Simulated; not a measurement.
# LiPtGa2, a composed functional: a self-consistent calculation at fixed positions

Program: an electronic-structure code (development build), plane waves with its own PAW datasets. The cell is a known structure type with other elements put in, at an estimated volume, with no exact symmetry. It was generated, and needn't be a real material.

## Input

Lengths are in Å, energies in eV and positions fractional. Keys for the starting density, mixing and convergence are left out.

```yaml
crystal:
  lattice:
    - [-0.04415015, 3.16057081, 3.15494687]
    - [2.99595939, 0.08900722, 3.02179051]
    - [3.07661716, 3.10807121, 0.00834945]
  atoms:
    - { symbol: Li, position: [0.006515, 0.01085, 0.970071] }
    - { symbol: Pt, position: [0.471871, 0.516844, 0.49535] }
    - { symbol: Ga, position: [0.239338, 0.25461, 0.249761] }
    - { symbol: Ga, position: [0.767594, 0.761858, 0.751113] }
kpoints:
  mp_grid: { grid: [5, 5, 5], shift: [0.5, 0.0, 0.0] }
magnetization:
  spin_polarized: false
scf:
  occupations: { method: fermi_dirac }
  lower_state_search: "off"
hamiltonian:
  pseudopotentials: { kind: paw }
  xc:
    exchange: { pbe: { weight: 1.0, kappa: 1.258, mu: 0.1295 } }
    correlation: { pbe: { weight: 1.0, beta: 0.0851 } }
basis:
  ecutwfc: 420
```

## Result

- Free energy: -20052.6248 eV per cell, -5013.1562 eV per atom (its zero depends on the PAW datasets)
- Energy extrapolated to zero smearing: -20052.6144 eV per cell
- Valence electrons: 47
- k-points at the start of the run: 63
- Spin: not polarised

Electrons near each atom are the smooth valence density's integral over a sphere (radii in Å: Li 1.40, Pt 1.40, Ga 1.40). The spheres may overlap, only waves up to 11 Å⁻¹ are summed, and the values aren't ionic charges.

| Atom | Electrons |
|---|---|
| Li 1 | 3.02 |
| Pt 2 | 17.11 |
| Ga 3 | 12.15 |
| Ga 4 | 12.14 |

Long-wave Fourier components of the smooth valence density, as its integral over the cell times exp(-iG·r), in electrons:

| h k l | d, Å | Re | Im |
|---|---|---|---|
| 1 0 0 | 3.641 | -8.63 | -2.37 |
| 1 1 1 | 3.571 | -12.7 | -0.92 |
| 0 0 1 | 3.560 | -10.4 | 0.03 |
| 0 1 0 | 3.437 | -9.64 | 1.13 |
| 1 0 1 | 3.087 | -5.54 | 3.02 |
| 1 1 0 | 3.080 | -5.25 | 1.92 |
| 0 1 1 | 3.056 | -5.40 | 0.39 |
| 2 1 1 | 2.232 | 23.4 | 0.68 |
| 1 0 -1 | 2.215 | 23.7 | 0.46 |
| 1 1 2 | 2.187 | 23.3 | 0.18 |
| 1 -1 0 | 2.158 | 22.9 | 2.47 |
| 0 1 -1 | 2.132 | 22.9 | -2.03 |
| 1 2 1 | 2.126 | 22.7 | -1.86 |
| 2 1 0 | 1.900 | -6.76 | -1.37 |

This state isn't known to be the ground state.
